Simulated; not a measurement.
# TlS2Cr, a composed functional: a self-consistent calculation at fixed positions

Program: an electronic-structure code (development build), plane waves with its own PAW datasets. The cell matches entry 1530653 of the Crystallography Open Database, at 0.980 times its volume per atom.

## Input

Lengths are in Å, energies in eV and positions fractional. Keys for the starting density, mixing and convergence are left out.

```yaml
crystal:
  lattice:
    - [3.513661, 0.0, 0.0]
    - [-1.756831, 3.042922, 0.0]
    - [-1.756831, 1.014304, 7.256406]
  atoms:
    - { symbol: Tl, position: [0.1667, 0.8333, 0.5001] }
    - { symbol: S, position: [0.39, 0.61, 0.17] }
    - { symbol: Cr, position: [0.0, 0.0, 0.0] }
    - { symbol: S, position: [0.61, 0.39, 0.83] }
kpoints:
  mp_grid: { grid: [6, 6, 3], shift: [0.0, 0.0, 0.5] }
magnetization:
  spin_polarized: false
scf:
  occupations: { method: fermi_dirac }
  lower_state_search: "off"
hamiltonian:
  pseudopotentials: { kind: paw }
  xc: { exchange: slater, correlation: lda }
basis:
  ecutwfc: 420
```

## Result

- Free energy: -16210.1277 eV per cell, -4052.5319 eV per atom (its zero depends on the PAW datasets)
- Energy extrapolated to zero smearing: -16210.0291 eV per cell
- Valence electrons: 39
- k-points at the start of the run: 34
- Spin: not polarised

Electrons near each atom are the smooth valence density's integral over a sphere (radii in Å: Tl 1.40, S 1.32, Cr 1.40). The spheres may overlap, only waves up to 11 Å⁻¹ are summed, and the values aren't ionic charges.

| Atom | Electrons |
|---|---|
| Tl 1 | 11.20 |
| S 2 | 5.38 |
| Cr 3 | 13.62 |
| S 4 | 5.38 |

Long-wave Fourier components of the smooth valence density, as its integral over the cell times exp(-iG·r), in electrons:

| h k l | d, Å | Re | Im |
|---|---|---|---|
| 0 0 1 | 7.256 | 6.50 | 0.01 |
| 0 0 2 | 3.628 | 14.9 | -0.01 |
| 0 1 0 | 3.014 | 8.79 | 6.01 |
| 1 0 0 | 3.014 | 8.79 | -6.01 |
| 1 -1 -1 | 3.014 | 8.79 | 6.01 |
| 1 -1 0 | 2.931 | 6.81 | -5.83 |
| 0 1 1 | 2.931 | 6.81 | -5.83 |
| 1 0 -1 | 2.931 | 6.81 | 5.83 |
| 0 1 -1 | 2.656 | 1.77 | -5.20 |
| 1 0 1 | 2.656 | 1.77 | 5.20 |
| 1 -1 -2 | 2.656 | 1.77 | -5.20 |
| 1 -1 1 | 2.494 | 14.2 | 4.77 |
| 0 1 2 | 2.494 | 14.2 | 4.77 |
| 1 0 -2 | 2.494 | 14.2 | -4.77 |

This state isn't known to be the ground state.
